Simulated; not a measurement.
# P4Zr2, PBE: a self-consistent calculation at fixed positions

Program: an electronic-structure code (development build), plane waves with its own PAW datasets. The cell is a known structure type with other elements put in, then strained and with its atoms displaced. It was generated, and needn't be a real material.

## Input

Lengths are in Å, energies in eV and positions fractional. Keys for the starting density, mixing and convergence are left out.

```yaml
crystal:
  lattice:
    - [3.796092, -0.00611, 0.023401]
    - [1.910118, -7.592328, 0.138526]
    - [-0.023224, 0.063698, -3.768138]
  atoms:
    - { symbol: P, position: [0.746669, 0.48926, 0.758053] }
    - { symbol: P, position: [0.224178, 0.506816, 0.249699] }
    - { symbol: Zr, position: [0.139822, 0.792688, 0.81189] }
    - { symbol: Zr, position: [0.869337, 0.205074, 0.227165] }
    - { symbol: P, position: [0.506074, 0.099958, 0.80837] }
    - { symbol: P, position: [0.564067, 0.916036, 0.262513] }
kpoints:
  mp_grid: { grid: [5, 3, 5], shift: [0.5, 0.5, 0.5] }
magnetization:
  spin_polarized: false
scf:
  occupations: { method: gaussian, width: 0.0102 }
  lower_state_search: "off"
hamiltonian:
  pseudopotentials: { kind: paw }
  xc: pbe
basis:
  ecutwfc: 420
```

## Result

- Free energy: -11393.7590 eV per cell, -1898.9598 eV per atom (its zero depends on the PAW datasets)
- Energy extrapolated to zero smearing: -11393.7590 eV per cell
- Valence electrons: 44
- k-points at the start of the run: 38
- Spin: not polarised

Electrons near each atom are the smooth valence density's integral over a sphere (radii in Å: P 1.39, Zr 1.40). The spheres may overlap, only waves up to 11 Å⁻¹ are summed, and the values aren't ionic charges.

| Atom | Electrons |
|---|---|
| P 1 | 4.40 |
| P 2 | 4.40 |
| Zr 3 | 9.96 |
| Zr 4 | 10.13 |
| P 5 | 4.93 |
| P 6 | 4.81 |

Long-wave Fourier components of the smooth valence density, as its integral over the cell times exp(-iG·r), in electrons:

| h k l | d, Å | Re | Im |
|---|---|---|---|
| 0 1 0 | 7.586 | 4.30 | -0.44 |
| 0 2 0 | 3.793 | -5.42 | -0.30 |
| 0 0 1 | 3.766 | 4.87 | -0.69 |
| 1 1 0 | 3.685 | 8.50 | 0.99 |
| 1 0 0 | 3.680 | 4.99 | 0.92 |
| 0 1 -1 | 3.420 | 11.2 | 1.41 |
| 0 1 1 | 3.329 | -8.22 | 0.49 |
| 1 2 0 | 3.040 | -4.02 | 0.65 |
| 1 -1 0 | 3.032 | -9.51 | 0.69 |
| 0 2 -1 | 2.719 | 0.85 | 0.07 |
| 1 1 -1 | 2.661 | 4.62 | 0.36 |
| 1 0 -1 | 2.637 | -3.84 | -0.18 |
| 0 2 1 | 2.629 | -5.10 | -0.02 |
| 1 0 1 | 2.627 | 6.40 | -1.51 |

This state isn't known to be the ground state.
